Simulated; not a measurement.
# NiV2Se4LuBi2O4Br, a composed functional: a self-consistent calculation at fixed positions

Program: an electronic-structure code (development build), plane waves with its own PAW datasets. The cell is a stack of two films. It was generated, and needn't be a real material.

## Input

Lengths are in Å, energies in eV and positions fractional. Keys for the starting density, mixing and convergence are left out.

```yaml
crystal:
  lattice:
    - [3.71968, -0.008946, -0.085578]
    - [-0.90274, 10.063006, 0.136874]
    - [-0.17867, 0.089246, 7.986101]
  atoms:
    - { symbol: Ni, position: [0.328419, 0.709254, 0.231471], spin: 2.0 }
    - { symbol: V, position: [0.015296, 0.112556, 0.14236], spin: 2.0 }
    - { symbol: V, position: [0.616592, 0.314447, 0.301226], spin: 2.0 }
    - { symbol: Se, position: [0.906405, 0.867449, 0.113393], spin: 0.0 }
    - { symbol: Se, position: [0.758397, 0.555807, 0.338137], spin: 0.0 }
    - { symbol: Se, position: [0.506845, 0.096611, 0.361976], spin: 0.0 }
    - { symbol: Se, position: [0.128596, 0.338144, 0.078532], spin: 0.0 }
    - { symbol: Lu, position: [0.389168, 0.428188, 0.620152], spin: 0.0 }
    - { symbol: Bi, position: [0.894621, 0.158701, 0.86745], spin: 0.0 }
    - { symbol: Bi, position: [0.899376, 0.694314, 0.860205], spin: 0.0 }
    - { symbol: O, position: [0.406865, 0.279405, 0.859043], spin: 0.0 }
    - { symbol: O, position: [0.891763, 0.273221, 0.612794], spin: 0.0 }
    - { symbol: O, position: [0.416049, 0.564682, 0.858091], spin: 0.0 }
    - { symbol: O, position: [0.87536, 0.567642, 0.60996], spin: 0.0 }
    - { symbol: Br, position: [0.402061, 0.926985, 0.623498], spin: 0.0 }
kpoints:
  mp_grid: { grid: [5, 2, 3], shift: [0.5, 0.0, 0.5] }
magnetization:
  spin_polarized: true
scf:
  occupations: { method: fermi_dirac, width: 0.0688 }
hamiltonian:
  pseudopotentials: { kind: paw }
  xc: { exchange: { slater: 0.2, b88: 0.8 }, correlation: lyp }
basis:
  ecutwfc: 420
```

## Result

- Free energy: -77824.0258 eV per cell, -5188.2684 eV per atom (its zero depends on the PAW datasets)
- Energy extrapolated to zero smearing: -77823.9638 eV per cell
- Valence electrons: 194
- k-points at the start of the run: 16
- Spin: collinear
- Total spin moment of the cell: about 1.9 μB

Electrons near each atom are the smooth valence density's integral over a sphere (radii in Å: Ni 1.38, V 1.40, Se 1.40, Lu 1.40, Bi 1.40, O 0.95, Br 1.40). The spheres may overlap, only waves up to 11 Å⁻¹ are summed, and the values aren't ionic charges. The spin moments are the program's own, from other spheres that don't overlap.

| Atom | Electrons | Spin moment, μB |
|---|---|---|
| Ni 1 | 17.28 | -0.49 |
| V 2 | 12.64 | 0.67 |
| V 3 | 12.30 | 1.18 |
| Se 4 | 15.08 | -0.03 |
| Se 5 | 15.04 | -0.05 |
| Se 6 | 15.16 | -0.04 |
| Se 7 | 15.28 | -0.02 |
| Lu 8 | 22.89 | 0.01 |
| Bi 9 | 13.03 | 0.01 |
| Bi 10 | 12.71 | 0.00 |
| O 11 | 5.67 | 0.02 |
| O 12 | 5.55 | 0.02 |
| O 13 | 5.59 | 0.01 |
| O 14 | 5.60 | -0.02 |
| Br 15 | 6.03 | 0.00 |

Long-wave Fourier components of the smooth valence density, as its integral over the cell times exp(-iG·r), in electrons:

| h k l | d, Å | Re | Im |
|---|---|---|---|
| 0 1 0 | 10.059 | -25.0 | -20.7 |
| 0 0 1 | 7.978 | 7.23 | -22.0 |
| 0 1 1 | 6.321 | 27.7 | -9.22 |
| 0 1 -1 | 6.183 | 12.3 | 22.3 |
| 0 2 0 | 5.029 | -12.1 | -8.03 |
| 0 2 1 | 4.299 | -40.2 | 8.29 |
| 0 2 -1 | 4.212 | -22.0 | -10.9 |
| 0 0 2 | 3.989 | -25.6 | -11.1 |
| 0 1 2 | 3.737 | 4.06 | -8.11 |
| 1 0 0 | 3.701 | -1.33 | 1.37 |
| 0 1 -2 | 3.680 | 7.15 | -15.7 |
| 1 -1 0 | 3.581 | 19.3 | 0.86 |
| 1 0 -1 | 3.414 | 35.4 | -5.56 |
| 1 1 0 | 3.376 | 12.9 | 14.3 |

This state isn't known to be the ground state.
